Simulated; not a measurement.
# Ag, PBE: a self-consistent calculation at fixed positions

Program: an electronic-structure code (development build), plane waves with its own PAW datasets. The system is an isolated atom, molecule or cluster in a periodic box.

## Input

Lengths are in Å, energies in eV and positions fractional. Keys for the starting density, mixing and convergence are left out.

```yaml
crystal:
  lattice:
    - [8.214362, 0.0, 0.0]
    - [0.0, 8.214362, 0.0]
    - [0.0, 0.0, 8.214362]
  atoms:
    - { symbol: Ag, position: [0.5, 0.5, 0.5], spin: 1.0 }
kpoints:
  mp_grid: { grid: [1, 1, 1], shift: [0.0, 0.0, 0.0] }
magnetization:
  spin_polarized: true
scf:
  occupations: { method: gaussian, width: 0.0133 }
hamiltonian:
  pseudopotentials: { kind: paw }
  xc: pbe
basis:
  ecutwfc: 420
```

## Result

- Free energy: -7588.0557 eV per cell, -7588.0557 eV per atom (its zero depends on the PAW datasets)
- Energy extrapolated to zero smearing: -7588.0557 eV per cell
- Valence electrons: 19
- k-points at the start of the run: 1
- Spin: collinear
- Total spin moment of the cell: about 1.0 μB

Electrons near each atom are the smooth valence density's integral over a sphere (radii in Å: Ag 1.40). The spheres may overlap, only waves up to 11 Å⁻¹ are summed, and the values aren't ionic charges. The spin moments are the program's own, from other spheres that don't overlap.

| Atom | Electrons | Spin moment, μB |
|---|---|---|
| Ag 1 | 17.79 | 0.98 |

Long-wave Fourier components of the smooth valence density, as its integral over the cell times exp(-iG·r), in electrons:

| h k l | d, Å | Re | Im |
|---|---|---|---|
| 0 0 1 | 8.214 | -17.8 | 0.00 |
| 0 1 0 | 8.214 | -17.8 | 0.00 |
| 1 0 0 | 8.214 | -17.8 | 0.00 |
| 0 1 1 | 5.808 | 16.8 | 0.00 |
| 0 1 -1 | 5.808 | 16.8 | 0.00 |
| 1 0 1 | 5.808 | 16.8 | 0.00 |
| 1 0 -1 | 5.808 | 16.8 | 0.00 |
| 1 1 0 | 5.808 | 16.8 | 0.00 |
| 1 -1 0 | 5.808 | 16.8 | 0.00 |
| 1 1 1 | 4.743 | -15.9 | 0.00 |
| 1 1 -1 | 4.743 | -15.9 | 0.00 |
| 1 -1 1 | 4.743 | -15.9 | 0.00 |
| 1 -1 -1 | 4.743 | -15.9 | 0.00 |
| 0 0 2 | 4.107 | 15.1 | 0.00 |

This state isn't known to be the ground state.
